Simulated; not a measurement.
# H2Ca2CCo, a composed functional: a self-consistent calculation at fixed positions

Program: an electronic-structure code (development build), plane waves with its own PAW datasets. The cell is a crystal's, with a point defect. It was generated, and needn't be a real material.

## Input

Lengths are in Å, energies in eV and positions fractional. Keys for the starting density, mixing and convergence are left out.

```yaml
crystal:
  lattice:
    - [1.829091, 3.270593, 0.003659]
    - [-1.742342, 3.220509, -0.0278]
    - [0.05161, -0.022866, 6.333869]
  atoms:
    - { symbol: H, position: [0.347931, 0.370437, 0.61021] }
    - { symbol: H, position: [0.66038, 0.66772, 0.388386] }
    - { symbol: Ca, position: [0.338041, 0.292516, 0.242724] }
    - { symbol: Ca, position: [0.607713, 0.665603, 0.782502] }
    - { symbol: C, position: [0.009316, 0.9886, 0.02558] }
    - { symbol: Co, position: [0.981636, 0.937428, 0.551439] }
kpoints:
  mp_grid: { grid: [4, 4, 2], shift: [0, 0, 0] }
magnetization:
  spin_polarized: false
scf:
  occupations: { method: fermi_dirac }
hamiltonian:
  pseudopotentials: { kind: paw }
  xc:
    exchange: pbe
    correlation: pbe
    exx: { coeff: 0.126, omega: 0.284 }
basis:
  ecutwfc: 420
```

## Result

The hybrid ran on the mesh above. Its free energy and density were then corrected to a 6×6×3 mesh, by adding the change that a PBE run showed between the two meshes.

- Free energy: -9037.7687 eV per cell, -1506.2948 eV per atom (its zero depends on the PAW datasets)
- Valence electrons: 43
- k-points at the start of the run: 20
- Spin: not polarised

Electrons near each atom are the smooth valence density's integral over a sphere (radii in Å: H 0.66, Ca 1.40, C 1.06, Co 1.39). The spheres may overlap, only waves up to 11 Å⁻¹ are summed, and the values aren't ionic charges.

| Atom | Electrons |
|---|---|
| H 1 | 0.65 |
| H 2 | 0.61 |
| Ca 3 | 8.68 |
| Ca 4 | 8.81 |
| C 5 | 3.39 |
| Co 6 | 16.57 |

Long-wave Fourier components of the smooth valence density, as its integral over the cell times exp(-iG·r), in electrons:

| h k l | d, Å | Re | Im |
|---|---|---|---|
| 0 0 1 | 6.333 | -10.6 | 4.25 |
| 1 1 0 | 3.245 | 8.56 | 4.97 |
| 0 0 2 | 3.167 | 1.67 | -6.83 |
| 1 0 0 | 3.165 | 6.90 | 0.04 |
| 0 1 0 | 3.092 | 9.03 | 4.72 |
| 1 1 -1 | 2.897 | -14.6 | -12.9 |
| 1 1 1 | 2.879 | -1.45 | -0.56 |
| 1 0 1 | 2.844 | -17.5 | 1.25 |
| 1 0 -1 | 2.818 | -2.18 | -3.25 |
| 0 1 -1 | 2.799 | 1.89 | -5.65 |
| 0 1 1 | 2.759 | -18.8 | -1.78 |
| 1 1 -2 | 2.275 | 6.09 | 11.2 |
| 1 1 2 | 2.257 | 18.1 | -1.32 |
| 1 0 2 | 2.251 | 13.3 | -5.88 |

This state isn't known to be the ground state.
